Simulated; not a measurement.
# Ni3Al3Tb3, a composed functional: a self-consistent calculation at fixed positions

Program: an electronic-structure code (development build), plane waves with its own PAW datasets. The cell is strained, with displaced atoms. It was generated, and needn't be a real material.

## Input

Lengths are in Å, energies in eV and positions fractional. Keys for the starting density, mixing and convergence are left out.

```yaml
crystal:
  lattice:
    - [6.938133, 0.009142, -0.01745]
    - [-3.461149, 5.867631, 0.04062]
    - [-0.010053, 0.021219, 3.886506]
  atoms:
    - { symbol: Ni, position: [0.992732, 0.006271, 0.437952] }
    - { symbol: Al, position: [0.231693, 0.991044, 0.982358] }
    - { symbol: Al, position: [0.764276, 0.792167, 0.015455] }
    - { symbol: Al, position: [0.991697, 0.240773, 0.964277] }
    - { symbol: Ni, position: [0.388642, 0.680463, 0.023952] }
    - { symbol: Ni, position: [0.656219, 0.329606, 0.991526] }
    - { symbol: Tb, position: [0.505506, 0.974138, 0.476275] }
    - { symbol: Tb, position: [0.434595, 0.458757, 0.522017] }
    - { symbol: Tb, position: [0.951448, 0.534485, 0.502688] }
kpoints:
  mp_grid: { grid: [3, 3, 5], shift: [0.5, 0.5, 0.0] }
magnetization:
  spin_polarized: false
scf:
  occupations: { method: fermi_dirac }
  lower_state_search: "off"
hamiltonian:
  pseudopotentials: { kind: paw }
  xc: { exchange: { b88: 0.4, rpw86: 0.6 }, correlation: pbe }
basis:
  ecutwfc: 420
```

## Result

- Free energy: -49184.6373 eV per cell, -5464.9597 eV per atom (its zero depends on the PAW datasets)
- Energy extrapolated to zero smearing: -49183.5538 eV per cell
- Valence electrons: 120
- k-points at the start of the run: 23
- Spin: not polarised

Electrons near each atom are the smooth valence density's integral over a sphere (radii in Å: Ni 1.38, Al 1.40, Tb 1.40). The spheres may overlap, only waves up to 11 Å⁻¹ are summed, and the values aren't ionic charges.

| Atom | Electrons |
|---|---|
| Ni 1 | 17.81 |
| Al 2 | 2.25 |
| Al 3 | 2.44 |
| Al 4 | 2.23 |
| Ni 5 | 17.94 |
| Ni 6 | 17.75 |
| Tb 7 | 17.13 |
| Tb 8 | 17.10 |
| Tb 9 | 17.05 |

Long-wave Fourier components of the smooth valence density, as its integral over the cell times exp(-iG·r), in electrons:

| h k l | d, Å | Re | Im |
|---|---|---|---|
| 1 0 0 | 5.981 | -18.7 | 2.97 |
| 1 -1 0 | 5.966 | -7.35 | 0.62 |
| 0 1 0 | 5.872 | -11.3 | 1.84 |
| 0 0 1 | 3.886 | -21.5 | -6.90 |
| 2 -1 0 | 3.469 | 32.7 | -22.6 |
| 1 1 0 | 3.413 | 26.0 | -1.00 |
| 1 -2 0 | 3.405 | 27.3 | 12.4 |
| 1 -1 -1 | 3.271 | -15.3 | 3.91 |
| 1 0 1 | 3.260 | -20.2 | -0.59 |
| 0 1 1 | 3.257 | -9.75 | -9.15 |
| 1 0 -1 | 3.257 | -18.3 | 6.56 |
| 1 -1 1 | 3.242 | -8.63 | -0.09 |
| 0 1 -1 | 3.225 | -16.4 | 7.82 |
| 2 0 0 | 2.990 | 39.3 | 16.5 |

This state isn't known to be the ground state.
